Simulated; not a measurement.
# YSbO6Ba2, PBE: a self-consistent calculation at fixed positions

Program: an electronic-structure code (development build), plane waves with its own PAW datasets. The cell is a known structure type with other elements put in, then strained and with its atoms displaced. It was generated, and needn't be a real material.

## Input

Lengths are in Å, energies in eV and positions fractional. Keys for the starting density, mixing and convergence are left out.

```yaml
crystal:
  lattice:
    - [0.032188, 4.144881, 4.403492]
    - [4.282624, 0.029601, 4.406079]
    - [4.352531, 4.217374, -0.040305]
  atoms:
    - { symbol: "Y", position: [0.497043, 0.514205, 0.493504] }
    - { symbol: Sb, position: [0.998791, 0.999123, 0.004914] }
    - { symbol: O, position: [0.763624, 0.231238, 0.2383] }
    - { symbol: O, position: [0.238376, 0.765609, 0.226801] }
    - { symbol: O, position: [0.244155, 0.7564, 0.767802] }
    - { symbol: O, position: [0.771676, 0.234612, 0.763238] }
    - { symbol: O, position: [0.238916, 0.235531, 0.758153] }
    - { symbol: O, position: [0.769286, 0.755381, 0.232016] }
    - { symbol: Ba, position: [0.255706, 0.237461, 0.253266] }
    - { symbol: Ba, position: [0.753772, 0.747166, 0.75504] }
kpoints:
  mp_grid: { grid: [4, 4, 4], shift: [0.5, 0.5, 0.5] }
magnetization:
  spin_polarized: false
scf:
  occupations: { method: fermi_dirac }
  lower_state_search: "off"
hamiltonian:
  pseudopotentials: { kind: paw }
  xc: pbe
basis:
  ecutwfc: 420
```

## Result

- Free energy: -25648.2556 eV per cell, -2564.8256 eV per atom (its zero depends on the PAW datasets)
- Energy extrapolated to zero smearing: -25648.2556 eV per cell
- Valence electrons: 82
- k-points at the start of the run: 32
- Spin: not polarised

Electrons near each atom are the smooth valence density's integral over a sphere (radii in Å: Y 1.40, Sb 1.40, O 0.95, Ba 1.40). The spheres may overlap, only waves up to 11 Å⁻¹ are summed, and the values aren't ionic charges.

| Atom | Electrons |
|---|---|
| Y 1 | 9.04 |
| Sb 2 | 13.80 |
| O 3 | 5.69 |
| O 4 | 5.75 |
| O 5 | 5.68 |
| O 6 | 5.71 |
| O 7 | 5.64 |
| O 8 | 5.67 |
| Ba 9 | 7.34 |
| Ba 10 | 7.34 |

Long-wave Fourier components of the smooth valence density, as the integral over the cell of the density times exp(-iG·r), in electrons:

| h k l | d, Å | Re | Im |
|---|---|---|---|
| 0 0 1 | 5.029 | 7.08 | -0.59 |
| 1 1 1 | 4.968 | 6.81 | 0.05 |
| 0 1 0 | 4.919 | 6.83 | 0.80 |
| 1 0 0 | 4.914 | 6.58 | -0.14 |
| 1 1 0 | 4.425 | 17.8 | -0.82 |
| 0 1 1 | 4.300 | 17.8 | -0.12 |
| 1 0 1 | 4.165 | 17.8 | 0.38 |
| 1 0 -1 | 3.097 | 12.5 | 0.18 |
| 1 2 1 | 3.071 | 12.3 | -1.37 |
| 0 1 -1 | 3.048 | 12.2 | 0.98 |
| 1 1 2 | 3.029 | 12.2 | -0.07 |
| 2 1 1 | 3.018 | 12.1 | -0.45 |
| 1 -1 0 | 2.957 | 11.6 | 0.42 |
| 1 1 -1 | 2.666 | 3.00 | 0.90 |

This state isn't known to be the ground state.
